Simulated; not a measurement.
# Ca4Sn4Pt4, PBE with spin-orbit coupling: a self-consistent calculation at fixed positions

Program: an electronic-structure code (development build), plane waves with its own PAW datasets. The cell is a known structure type with other elements put in, at an estimated volume. It was generated, and needn't be a real material.

## Input

Lengths are in Å, energies in eV and positions fractional. Keys for the starting density, mixing and convergence are left out.

```yaml
crystal:
  lattice:
    - [7.561684, 0.0, 0.0]
    - [0.0, 4.661845, 0.0]
    - [0.0, 0.0, 7.994291]
  atoms:
    - { symbol: Ca, position: [0.0088, 0.25, 0.6911] }
    - { symbol: Ca, position: [0.4912, 0.75, 0.1911] }
    - { symbol: Ca, position: [0.5088, 0.25, 0.8089] }
    - { symbol: Ca, position: [0.9912, 0.75, 0.3089] }
    - { symbol: Sn, position: [0.1704, 0.25, 0.0788] }
    - { symbol: Sn, position: [0.3296, 0.75, 0.5788] }
    - { symbol: Sn, position: [0.6704, 0.25, 0.4212] }
    - { symbol: Sn, position: [0.8296, 0.75, 0.9212] }
    - { symbol: Pt, position: [0.2983, 0.25, 0.4014] }
    - { symbol: Pt, position: [0.2017, 0.75, 0.9014] }
    - { symbol: Pt, position: [0.7983, 0.25, 0.0986] }
    - { symbol: Pt, position: [0.7017, 0.75, 0.5986] }
kpoints:
  mp_grid: { grid: [3, 4, 3], shift: [0.5, 0.5, 0.5] }
magnetization:
  noncollinear: true
  spin_orbit: true
scf:
  occupations: { method: fermi_dirac }
hamiltonian:
  pseudopotentials: { kind: paw_fr }
  xc: pbe
basis:
  ecutwfc: 420
```

## Result

- Free energy: -81614.3070 eV per cell, -6801.1922 eV per atom (its zero depends on the PAW datasets)
- Energy extrapolated to zero smearing: -81614.2119 eV per cell
- Valence electrons: 168
- k-points at the start of the run: 8
- Spin: spinor wavefunctions, with every site's spin moment under 0.01 μB

Electrons near each atom are the smooth valence density's integral over a sphere (radii in Å: Ca 1.40, Sn 1.40, Pt 1.40). The spheres may overlap, only waves up to 11 Å⁻¹ are summed, and the values aren't ionic charges.

| Atom | Electrons |
|---|---|
| Ca 1 | 8.42 |
| Ca 2 | 8.42 |
| Ca 3 | 8.42 |
| Ca 4 | 8.42 |
| Sn 5 | 12.34 |
| Sn 6 | 12.34 |
| Sn 7 | 12.34 |
| Sn 8 | 12.34 |
| Pt 9 | 16.97 |
| Pt 10 | 16.97 |
| Pt 11 | 16.97 |
| Pt 12 | 16.97 |

Long-wave Fourier components of the smooth valence density, as its integral over the cell times exp(-iG·r), in electrons:

| h k l | d, Å | Re | Im |
|---|---|---|---|
| 1 0 1 | 5.494 | 23.0 | 0.00 |
| 1 0 -1 | 5.494 | 23.0 | 0.00 |
| 0 1 1 | 4.027 | -24.8 | 0.00 |
| 0 1 -1 | 4.027 | 24.8 | 0.00 |
| 0 0 2 | 3.997 | 19.1 | 0.00 |
| 2 0 0 | 3.781 | -37.5 | 0.00 |
| 1 1 1 | 3.554 | 10.6 | 0.00 |
| 1 1 -1 | 3.554 | 10.6 | 0.00 |
| 1 -1 1 | 3.554 | -10.6 | 0.00 |
| 1 -1 -1 | 3.554 | -10.6 | 0.00 |
| 1 0 2 | 3.534 | 16.8 | 0.00 |
| 1 0 -2 | 3.534 | -16.8 | 0.00 |
| 2 0 1 | 3.418 | 4.16 | 0.00 |
| 2 0 -1 | 3.418 | -4.16 | 0.00 |

This state isn't known to be the ground state.
